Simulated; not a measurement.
# Mo4Li3Se8, PBE: a self-consistent calculation at fixed positions

Program: an electronic-structure code (development build), plane waves with its own PAW datasets. The cell is a crystal's, with a point defect. It was generated, and needn't be a real material.

## Input

Lengths are in Å, energies in eV and positions fractional. Keys for the starting density, mixing and convergence are left out.

```yaml
crystal:
  lattice:
    - [3.869908, 5.700247, 0.006156]
    - [-3.246731, 5.671724, -0.013061]
    - [0.121876, 0.237484, 6.440808]
  atoms:
    - { symbol: Mo, position: [0.489281, 0.190953, 0.495292] }
    - { symbol: Mo, position: [0.483191, 0.811806, 0.50508] }
    - { symbol: Li, position: [0.012184, 0.718392, 0.992714] }
    - { symbol: Li, position: [0.972495, 0.276282, 0.014527] }
    - { symbol: Mo, position: [0.910691, 0.838405, 0.478388] }
    - { symbol: Mo, position: [0.056319, 0.200282, 0.504807] }
    - { symbol: Se, position: [0.113997, 0.421641, 0.753141] }
    - { symbol: Se, position: [0.873427, 0.600097, 0.210815] }
    - { symbol: Se, position: [0.662089, 0.857736, 0.763452] }
    - { symbol: Se, position: [0.310929, 0.129966, 0.211883] }
    - { symbol: Se, position: [0.160883, 0.87999, 0.757159] }
    - { symbol: Se, position: [0.851147, 0.146663, 0.230864] }
    - { symbol: Se, position: [0.713689, 0.334974, 0.732484] }
    - { symbol: Se, position: [0.339692, 0.586514, 0.258954] }
    - { symbol: Li, position: [0.55553, 0.178979, 0.011904] }
kpoints:
  mp_grid: { grid: [3, 3, 3], shift: [0.5, 0.5, 0.0] }
magnetization:
  spin_polarized: false
scf:
  occupations: { method: fermi_dirac }
  lower_state_search: "off"
hamiltonian:
  pseudopotentials: { kind: paw }
  xc: pbe
basis:
  ecutwfc: 420
```

## Result

- Free energy: -64194.7619 eV per cell, -4279.6508 eV per atom (its zero depends on the PAW datasets)
- Energy extrapolated to zero smearing: -64194.7028 eV per cell
- Valence electrons: 193
- k-points at the start of the run: 14
- Spin: not polarised

Electrons near each atom are the smooth valence density's integral over a sphere (radii in Å: Mo 1.40, Li 1.40, Se 1.40). The spheres may overlap, only waves up to 11 Å⁻¹ are summed, and the values aren't ionic charges.

| Atom | Electrons |
|---|---|
| Mo 1 | 12.78 |
| Mo 2 | 12.89 |
| Li 3 | 3.73 |
| Li 4 | 3.97 |
| Mo 5 | 12.78 |
| Mo 6 | 13.00 |
| Se 7 | 15.28 |
| Se 8 | 15.26 |
| Se 9 | 15.52 |
| Se 10 | 15.42 |
| Se 11 | 15.23 |
| Se 12 | 15.43 |
| Se 13 | 15.15 |
| Se 14 | 15.02 |
| Li 15 | 3.16 |

Long-wave Fourier components of the smooth valence density, as its integral over the cell times exp(-iG·r), in electrons:

| h k l | d, Å | Re | Im |
|---|---|---|---|
| 0 0 1 | 6.441 | -32.0 | -0.77 |
| 1 0 0 | 6.186 | 13.4 | 2.23 |
| 0 1 0 | 5.872 | 12.8 | -7.66 |
| 1 1 0 | 5.681 | -10.2 | -2.11 |
| 1 0 1 | 4.546 | 0.83 | 2.41 |
| 1 0 -1 | 4.382 | 13.8 | -0.22 |
| 0 1 1 | 4.344 | -20.0 | 3.35 |
| 1 1 1 | 4.339 | 4.24 | 0.44 |
| 0 1 -1 | 4.334 | -6.91 | -4.16 |
| 1 1 -1 | 4.186 | -4.17 | 2.17 |
| 1 -1 0 | 3.551 | -7.15 | 4.28 |
| 2 1 0 | 3.425 | -1.05 | -2.32 |
| 1 2 0 | 3.264 | -5.28 | -11.8 |
| 0 0 2 | 3.220 | -49.1 | -10.1 |

This state isn't known to be the ground state.
